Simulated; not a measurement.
# Sn7Er2Li2, BLYP: a self-consistent calculation at fixed positions

Program: an electronic-structure code (development build), plane waves with its own PAW datasets. The cell is a crystal's, with a point defect. It was generated, and needn't be a real material.

## Input

Lengths are in Å, energies in eV and positions fractional. Keys for the starting density, mixing and convergence are left out.

```yaml
crystal:
  lattice:
    - [-0.226037, 6.683808, 0.05654]
    - [6.636543, -0.226037, 0.027705]
    - [3.181902, 3.18123, -5.632691]
  atoms:
    - { symbol: Sn, position: [0.693072, 0.511322, 0.267262] }
    - { symbol: Sn, position: [0.507281, 0.995605, 0.276559] }
    - { symbol: Sn, position: [0.035688, 0.219426, 0.2498] }
    - { symbol: Sn, position: [0.186556, 0.707698, 0.284661] }
    - { symbol: Sn, position: [0.978364, 0.781728, 0.730002] }
    - { symbol: Sn, position: [0.47166, 0.993276, 0.698242] }
    - { symbol: Sn, position: [0.311852, 0.469378, 0.740097] }
    - { symbol: Er, position: [0.231552, 0.232092, 0.503701], spin: 3.0 }
    - { symbol: Er, position: [0.742484, 0.755084, 0.492065], spin: 3.0 }
    - { symbol: Li, position: [0.002901, 0.007709, 0.980562] }
    - { symbol: Li, position: [0.517016, 0.507365, 0.991385] }
kpoints:
  mp_grid: { grid: [3, 3, 3], shift: [0.5, 0.5, 0.5] }
magnetization:
  spin_polarized: true
scf:
  occupations: { method: fermi_dirac }
hamiltonian:
  pseudopotentials: { kind: paw }
  xc: blyp
basis:
  ecutwfc: 420
```

## Result

- Free energy: -66909.5085 eV per cell, -6082.6826 eV per atom (its zero depends on the PAW datasets)
- Energy extrapolated to zero smearing: -66909.3161 eV per cell
- Valence electrons: 148
- k-points at the start of the run: 14
- Spin: collinear
- Total spin moment of the cell: about 5.2 μB

Electrons near each atom are the smooth valence density's integral over a sphere (radii in Å: Sn 1.40, Er 1.40, Li 1.40). The spheres may overlap, only waves up to 11 Å⁻¹ are summed, and the values aren't ionic charges. The spin moments are the program's own, from other spheres that don't overlap.

| Atom | Electrons | Spin moment, μB |
|---|---|---|
| Sn 1 | 12.42 | 0.00 |
| Sn 2 | 12.44 | 0.00 |
| Sn 3 | 12.45 | 0.00 |
| Sn 4 | 12.40 | 0.00 |
| Sn 5 | 12.47 | -0.01 |
| Sn 6 | 12.40 | 0.00 |
| Sn 7 | 12.48 | 0.00 |
| Er 8 | 20.44 | 2.54 |
| Er 9 | 20.44 | 2.56 |
| Li 10 | 2.85 | 0.00 |
| Li 11 | 2.88 | 0.00 |

Long-wave Fourier components of the smooth valence density, as its integral over the cell times exp(-iG·r), in electrons:

| h k l | d, Å | Re | Im |
|---|---|---|---|
| 1 0 0 | 5.795 | -2.92 | -13.0 |
| 0 1 0 | 5.744 | 4.50 | 10.9 |
| 1 0 1 | 5.708 | 13.6 | -1.52 |
| 0 1 1 | 5.699 | -13.8 | -1.25 |
| 0 0 1 | 5.674 | -45.0 | -12.1 |
| 1 -1 0 | 4.869 | 27.3 | -1.89 |
| 1 1 1 | 4.549 | 9.54 | -4.50 |
| 1 -1 -1 | 3.706 | -24.9 | -9.44 |
| 1 -1 1 | 3.684 | -21.1 | 10.9 |
| 1 1 0 | 3.581 | -34.2 | -0.17 |
| 1 1 2 | 3.518 | -21.1 | -2.60 |
| 2 0 1 | 3.336 | 3.38 | 11.8 |
| 1 0 -1 | 3.315 | -6.47 | 4.70 |
| 0 2 1 | 3.312 | 15.4 | 9.77 |

This state isn't known to be the ground state. An open f shell has many self-consistent states, and a run often ends in a higher one.
